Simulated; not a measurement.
# Ce2S2, PBE: a self-consistent calculation at fixed positions

Program: an electronic-structure code (development build), plane waves with its own PAW datasets. The cell is a known structure type with other elements put in, at an estimated volume. It was generated, and needn't be a real material.

## Input

Lengths are in Å, energies in eV and positions fractional. Keys for the starting density, mixing and convergence are left out.

```yaml
crystal:
  lattice:
    - [0.0, 5.737266, 5.737266]
    - [2.868633, 0.0, 2.868633]
    - [2.868633, 2.868633, 0.0]
  atoms:
    - { symbol: Ce, position: [0.0, 0.0, 0.0], spin: 0.87, spin_axis: [0.0, 0.0, 1.0] }
    - { symbol: S, position: [0.25, 0.5, 0.5] }
    - { symbol: Ce, position: [0.5, 0.0, 0.0], spin: 0.87, spin_axis: [0.86603, 0.0, -0.5] }
    - { symbol: S, position: [0.75, 0.5, 0.5] }
kpoints:
  mp_grid: { grid: [3, 5, 5], shift: [0.0, 0.0, 0.0] }
magnetization:
  noncollinear: true
  spin_orbit: false
scf:
  occupations: { method: cold, width: 0.0771 }
hamiltonian:
  pseudopotentials: { kind: paw }
  xc: pbe
basis:
  ecutwfc: 420
```

## Result

The moments were held by a constraint that the input above leaves out: spin_locking {"lock_directions": true}.

- Free energy: -14963.5248 eV per cell, -3740.8812 eV per atom (its zero depends on the PAW datasets)
- Energy extrapolated to zero smearing: -14963.5239 eV per cell
- Valence electrons: 36
- k-points at the start of the run: 24
- Spin: spinor wavefunctions
- Total spin moment of the cell: about (0.5, 0.0, 0.3) μB

Electrons near each atom are the smooth valence density's integral over a sphere (radii in Å: Ce 1.40, S 1.32). The spheres may overlap, only waves up to 11 Å⁻¹ are summed, and the values aren't ionic charges. The spin moments are the program's own, under a smooth weight round each atom that overlaps its neighbours', so an atom can show some of a neighbour's spin and they needn't add up to the total.

| Atom | Electrons | Spin moment (x, y, z), μB |
|---|---|---|
| Ce 1 | 9.37 | 0.00, 0.00, 0.50 |
| S 2 | 5.47 | 0.00, 0.00, 0.00 |
| Ce 3 | 9.37 | 0.43, 0.00, -0.25 |
| S 4 | 5.47 | 0.00, 0.00, 0.00 |

Long-wave Fourier components of the smooth valence density, as its integral over the cell times exp(-iG·r), in electrons:

| h k l | d, Å | Re | Im |
|---|---|---|---|
| 0 0 1 | 3.312 | 4.50 | 0.00 |
| 0 1 0 | 3.312 | 4.50 | 0.00 |
| 2 0 0 | 3.312 | 4.50 | 0.00 |
| 2 1 1 | 3.312 | 4.50 | 0.00 |
| 0 1 1 | 2.869 | 13.3 | 0.00 |
| 2 0 1 | 2.869 | 13.3 | 0.00 |
| 2 1 0 | 2.869 | 13.3 | 0.00 |
| 0 1 -1 | 2.028 | 5.01 | 0.00 |
| 2 0 -1 | 2.028 | 5.01 | 0.00 |
| 2 1 2 | 2.028 | 5.01 | 0.00 |
| 2 2 1 | 2.028 | 5.01 | 0.00 |
| 2 -1 0 | 2.028 | 5.01 | 0.00 |
| 4 1 1 | 2.028 | 5.01 | 0.00 |
| 2 1 -1 | 1.730 | 0.69 | 0.00 |

An open f shell has many self-consistent states, and a run often ends in a higher one.
